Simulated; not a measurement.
# Au2Sn2Er2, r2SCAN: a self-consistent calculation at fixed positions

Program: an electronic-structure code (development build), plane waves with its own PAW datasets. The cell is a crystal's, with a point defect. It was generated, and needn't be a real material.

## Input

Lengths are in Å, energies in eV and positions fractional. Keys for the starting density, mixing and convergence are left out.

```yaml
crystal:
  lattice:
    - [4.652725, 0.022664, -0.021408]
    - [-2.306735, 4.073257, 0.006184]
    - [-0.035366, -0.008623, 7.765347]
  atoms:
    - { symbol: Au, position: [0.315297, 0.63208, 0.466967] }
    - { symbol: Sn, position: [0.684488, 0.328998, 0.999253] }
    - { symbol: Sn, position: [0.337569, 0.648934, 0.035077] }
    - { symbol: Au, position: [0.632208, 0.376411, 0.499661] }
    - { symbol: Er, position: [0.966973, 0.974655, 0.982346] }
    - { symbol: Er, position: [0.937866, 0.988921, 0.496083] }
kpoints:
  mp_grid: { grid: [5, 5, 3], shift: [0.5, 0.0, 0.5] }
magnetization:
  spin_polarized: false
scf:
  occupations: { method: fermi_dirac }
  lower_state_search: standard
hamiltonian:
  pseudopotentials: { kind: paw }
  xc: r2scan
basis:
  ecutwfc: 500
```

## Result

- Free energy: -62592.7871 eV per cell, -10432.1312 eV per atom (its zero depends on the PAW datasets)
- Energy extrapolated to zero smearing: -62592.4244 eV per cell
- Valence electrons: 110
- k-points at the start of the run: 38
- Spin: not polarised

Electrons near each atom are the smooth valence density's integral over a sphere (radii in Å: Au 1.40, Sn 1.40, Er 1.40). The spheres may overlap, only waves up to 11 Å⁻¹ are summed, and the values aren't ionic charges.

| Atom | Electrons |
|---|---|
| Au 1 | 18.28 |
| Sn 2 | 12.70 |
| Sn 3 | 12.67 |
| Au 4 | 18.28 |
| Er 5 | 20.55 |
| Er 6 | 20.35 |

Long-wave Fourier components of the smooth valence density, as its integral over the cell times exp(-iG·r), in electrons:

| h k l | d, Å | Re | Im |
|---|---|---|---|
| 0 0 1 | 7.765 | -9.80 | -4.63 |
| 0 1 0 | 4.084 | 2.74 | 3.72 |
| 1 0 0 | 4.060 | 7.44 | 8.13 |
| 1 -1 0 | 4.026 | 16.6 | 6.37 |
| 0 0 2 | 3.882 | 79.1 | 6.16 |
| 0 1 -1 | 3.618 | 4.97 | -4.14 |
| 0 1 1 | 3.612 | 11.9 | 4.67 |
| 1 0 -1 | 3.611 | 11.2 | -3.33 |
| 1 0 1 | 3.584 | 2.13 | 3.69 |
| 1 -1 -1 | 3.584 | -7.06 | -4.92 |
| 1 -1 1 | 3.564 | 1.86 | 1.47 |
| 1 0 -2 | 2.819 | 8.01 | 4.74 |
| 0 1 -2 | 2.817 | 6.14 | -0.85 |
| 0 1 2 | 2.811 | 4.04 | 4.34 |

This state isn't known to be the ground state.
